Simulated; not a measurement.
# VF3KPbO3Zr, r2SCAN +U: a self-consistent calculation at fixed positions

Program: an electronic-structure code (development build), plane waves with its own PAW datasets. The cell is a stack of two films. It was generated, and needn't be a real material.

## Input

Lengths are in Å, energies in eV and positions fractional. Keys for the starting density, mixing and convergence are left out.

```yaml
crystal:
  lattice:
    - [4.230356, 0.000306, 0.015155]
    - [-0.002217, 4.263398, -0.031145]
    - [0.032852, -0.067493, 9.179609]
  atoms:
    - { symbol: V, position: [0.999005, 0.963742, 0.343835] }
    - { symbol: F, position: [0.995797, 0.479794, 0.344221] }
    - { symbol: F, position: [0.959519, 0.003165, 0.115282] }
    - { symbol: F, position: [0.488196, 0.981862, 0.336618] }
    - { symbol: K, position: [0.495504, 0.457438, 0.107998] }
    - { symbol: Pb, position: [0.822097, 0.516802, 0.619044] }
    - { symbol: O, position: [0.29138, 0.576107, 0.847687] }
    - { symbol: O, position: [0.769965, 0.059226, 0.853323] }
    - { symbol: O, position: [0.309353, 0.034823, 0.619921] }
    - { symbol: Zr, position: [0.284312, 0.045124, 0.859057] }
kpoints:
  mp_grid: { grid: [4, 4, 2], shift: [0.5, 0.0, 0.0] }
magnetization:
  spin_polarized: true
scf:
  occupations: { method: fermi_dirac }
hamiltonian:
  pseudopotentials: { kind: paw }
  xc: r2scan
  hubbard:
    projectors: all-electron-ortho-atomic
    sites: [{ species: V, l: d, u_eff: 1.59 }]
basis:
  ecutwfc: 500
```

## Result

- Free energy: -24718.2451 eV per cell, -2471.8245 eV per atom (its zero depends on the PAW datasets)
- Energy extrapolated to zero smearing: -24718.2450 eV per cell
- Valence electrons: 87
- k-points at the start of the run: 16
- Spin: collinear
- Total spin moment of the cell: about 3.0 μB

Electrons near each atom are the smooth valence density's integral over a sphere (radii in Å: V 1.40, F 0.96, K 1.40, Pb 1.40, O 0.95, Zr 1.40). The spheres may overlap, only waves up to 11 Å⁻¹ are summed, and the values aren't ionic charges. The spin moments are the program's own, from other spheres that don't overlap.

| Atom | Electrons | Spin moment, μB |
|---|---|---|
| V 1 | 11.93 | 2.24 |
| F 2 | 6.75 | 0.03 |
| F 3 | 6.71 | 0.01 |
| F 4 | 6.74 | 0.02 |
| K 5 | 7.85 | 0.00 |
| Pb 6 | 11.65 | 0.01 |
| O 7 | 5.71 | 0.00 |
| O 8 | 5.69 | 0.00 |
| O 9 | 5.51 | 0.00 |
| Zr 10 | 10.14 | 0.00 |

Eigenvalues of the Hubbard occupation matrices (spin up; spin down):

- V 1 3d: 0.10 0.11 0.96 0.98 1.00; 0.03 0.03 0.04 0.08 0.09

Long-wave Fourier components of the smooth valence density, as its integral over the cell times exp(-iG·r), in electrons:

| h k l | d, Å | Re | Im |
|---|---|---|---|
| 0 0 1 | 9.179 | -2.47 | -0.72 |
| 0 0 2 | 4.589 | -11.1 | 11.3 |
| 0 1 0 | 4.263 | 13.2 | -1.44 |
| 1 0 0 | 4.230 | 9.54 | -2.56 |
| 0 1 -1 | 3.888 | 0.82 | 2.10 |
| 1 0 1 | 3.852 | -4.71 | -13.9 |
| 0 1 1 | 3.845 | 4.59 | -8.88 |
| 1 0 -1 | 3.832 | -12.6 | 2.75 |
| 0 1 -2 | 3.147 | -3.30 | -16.9 |
| 1 0 2 | 3.122 | 7.09 | 6.25 |
| 0 1 2 | 3.101 | -7.46 | 14.8 |
| 1 0 -2 | 3.099 | -12.1 | -2.16 |
| 0 0 3 | 3.060 | 7.36 | 2.99 |
| 1 -1 0 | 3.003 | 2.38 | -9.10 |

This state isn't known to be the ground state.
